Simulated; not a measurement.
# In2Ag4Ho2, PBE: a self-consistent calculation at fixed positions

Program: an electronic-structure code (development build), plane waves with its own PAW datasets. The cell is a known structure type with other elements put in, at an estimated volume. It was generated, and needn't be a real material.

## Input

Lengths are in Å, energies in eV and positions fractional. Keys for the starting density, mixing and convergence are left out.

```yaml
crystal:
  lattice:
    - [3.40154677, 6.80309355, 3.40154677]
    - [3.40154677, 0.0, 3.40154677]
    - [-3.40154677, 0.0, 3.40154677]
  atoms:
    - { symbol: In, position: [0.0, 0.0, 0.0] }
    - { symbol: In, position: [0.5, 0.0, 0.5] }
    - { symbol: Ag, position: [0.25, 0.25, 0.0] }
    - { symbol: Ag, position: [0.75, 0.25, 0.5] }
    - { symbol: Ag, position: [0.25, 0.75, 0.5] }
    - { symbol: Ag, position: [0.75, 0.75, 0.0] }
    - { symbol: Ho, position: [0.0, 0.5, 0.5], spin: 4.0 }
    - { symbol: Ho, position: [0.5, 0.5, 0.0], spin: 4.0 }
kpoints:
  mp_grid: { grid: [3, 5, 4], shift: [0.5, 0.5, 0.0] }
magnetization:
  spin_polarized: true
scf:
  occupations: { method: fermi_dirac, width: 0.0221 }
hamiltonian:
  pseudopotentials: { kind: paw }
  xc: pbe
basis:
  ecutwfc: 420
```

## Result

- Free energy: -64198.7438 eV per cell, -8024.8430 eV per atom (its zero depends on the PAW datasets)
- Energy extrapolated to zero smearing: -64198.7325 eV per cell
- Valence electrons: 144
- k-points at the start of the run: 31 (the crystal's symmetry wasn't imposed)
- Spin: collinear
- Total spin moment of the cell: about 7.2 μB

Electrons near each atom are the smooth valence density's integral over a sphere (radii in Å: In 1.40, Ag 1.40, Ho 1.40). The spheres may overlap, only waves up to 11 Å⁻¹ are summed, and the values aren't ionic charges. The spin moments are the program's own, from other spheres that don't overlap.

| Atom | Electrons | Spin moment, μB |
|---|---|---|
| In 1 | 11.56 | -0.01 |
| In 2 | 11.56 | -0.01 |
| Ag 3 | 18.19 | 0.00 |
| Ag 4 | 18.19 | 0.00 |
| Ag 5 | 18.19 | 0.00 |
| Ag 6 | 18.19 | 0.00 |
| Ho 7 | 18.98 | 3.59 |
| Ho 8 | 18.98 | 3.59 |

Long-wave Fourier components of the smooth valence density, as its integral over the cell times exp(-iG·r), in electrons:

| h k l | d, Å | Re | Im |
|---|---|---|---|
| 0 1 0 | 3.928 | -13.1 | 0.00 |
| 1 0 1 | 3.928 | -13.1 | 0.00 |
| 1 0 -1 | 3.928 | -13.1 | 0.00 |
| 2 1 0 | 3.928 | -13.1 | 0.00 |
| 2 0 0 | 3.401 | -8.87 | 0.00 |
| 1 1 -1 | 3.401 | -8.88 | 0.00 |
| 1 1 1 | 3.401 | -8.88 | 0.00 |
| 1 -1 -1 | 2.405 | 76.2 | 0.00 |
| 3 1 -1 | 2.405 | 76.2 | 0.00 |
| 1 -1 1 | 2.405 | 76.2 | 0.00 |
| 3 1 1 | 2.405 | 76.2 | 0.00 |
| 0 0 2 | 2.405 | 76.2 | 0.00 |
| 2 2 0 | 2.405 | 76.1 | 0.00 |
| 2 -1 0 | 2.051 | -9.55 | 0.00 |

This state isn't known to be the ground state. An open f shell has many self-consistent states, and a run often ends in a higher one.
